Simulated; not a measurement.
# Tb4Se3N2, PBE: a self-consistent calculation at fixed positions

Program: an electronic-structure code (development build), plane waves with its own PAW datasets. The cell is strained, with displaced atoms. It was generated, and needn't be a real material.

## Input

Lengths are in Å, energies in eV and positions fractional. Keys for the starting density, mixing and convergence are left out.

```yaml
crystal:
  lattice:
    - [0.039922, 3.980466, -0.001512]
    - [6.62409, -1.922723, 0.007568]
    - [0.044793, 1.993588, -7.820927]
  atoms:
    - { symbol: Tb, position: [0.117931, 0.872595, 0.635251] }
    - { symbol: Tb, position: [0.877361, 0.13162, 0.359968] }
    - { symbol: Se, position: [0.010463, 0.005779, 0.985663] }
    - { symbol: "N", position: [0.30328, 0.941673, 0.34878] }
    - { symbol: "N", position: [0.722873, 0.063736, 0.64781] }
    - { symbol: Se, position: [0.366987, 0.561454, 0.792675] }
    - { symbol: Se, position: [0.586096, 0.43864, 0.229223] }
    - { symbol: Tb, position: [0.291197, 0.734031, 0.147864] }
    - { symbol: Tb, position: [0.707899, 0.258251, 0.851807] }
kpoints:
  mp_grid: { grid: [5, 3, 3], shift: [0.5, 0.0, 0.5] }
magnetization:
  spin_polarized: false
scf:
  occupations: { method: fermi_dirac }
  lower_state_search: "off"
hamiltonian:
  pseudopotentials: { kind: paw }
  xc: pbe
basis:
  ecutwfc: 420
```

## Result

- Free energy: -56944.4047 eV per cell, -6327.1561 eV per atom (its zero depends on the PAW datasets)
- Energy extrapolated to zero smearing: -56942.9062 eV per cell
- Valence electrons: 134
- k-points at the start of the run: 23
- Spin: not polarised

Electrons near each atom are the smooth valence density's integral over a sphere (radii in Å: Tb 1.40, Se 1.40, N 1.02). The spheres may overlap, only waves up to 11 Å⁻¹ are summed, and the values aren't ionic charges.

| Atom | Electrons |
|---|---|
| Tb 1 | 16.95 |
| Tb 2 | 16.93 |
| Se 3 | 15.18 |
| N 4 | 4.86 |
| N 5 | 4.88 |
| Se 6 | 15.07 |
| Se 7 | 15.07 |
| Tb 8 | 17.00 |
| Tb 9 | 17.07 |

Long-wave Fourier components of the smooth valence density, as its integral over the cell times exp(-iG·r), in electrons:

| h k l | d, Å | Re | Im |
|---|---|---|---|
| 0 0 1 | 7.820 | 13.5 | 0.58 |
| 0 1 0 | 6.643 | 16.7 | -1.06 |
| 0 1 1 | 5.068 | -11.3 | 2.35 |
| 0 1 -1 | 5.058 | -11.7 | -1.89 |
| 0 0 2 | 3.910 | -25.5 | 5.30 |
| 1 0 1 | 3.725 | -4.74 | 1.55 |
| 1 0 0 | 3.722 | 3.88 | -3.21 |
| 1 -1 1 | 3.685 | 3.22 | 0.42 |
| 1 -1 0 | 3.685 | -5.97 | 2.25 |
| 0 1 2 | 3.373 | 63.2 | 0.28 |
| 0 1 -2 | 3.367 | -9.05 | 1.03 |
| 0 2 0 | 3.321 | 7.82 | -2.21 |
| 1 0 2 | 3.091 | 0.46 | 0.11 |
| 1 0 -1 | 3.087 | -7.99 | -6.05 |

This state isn't known to be the ground state.
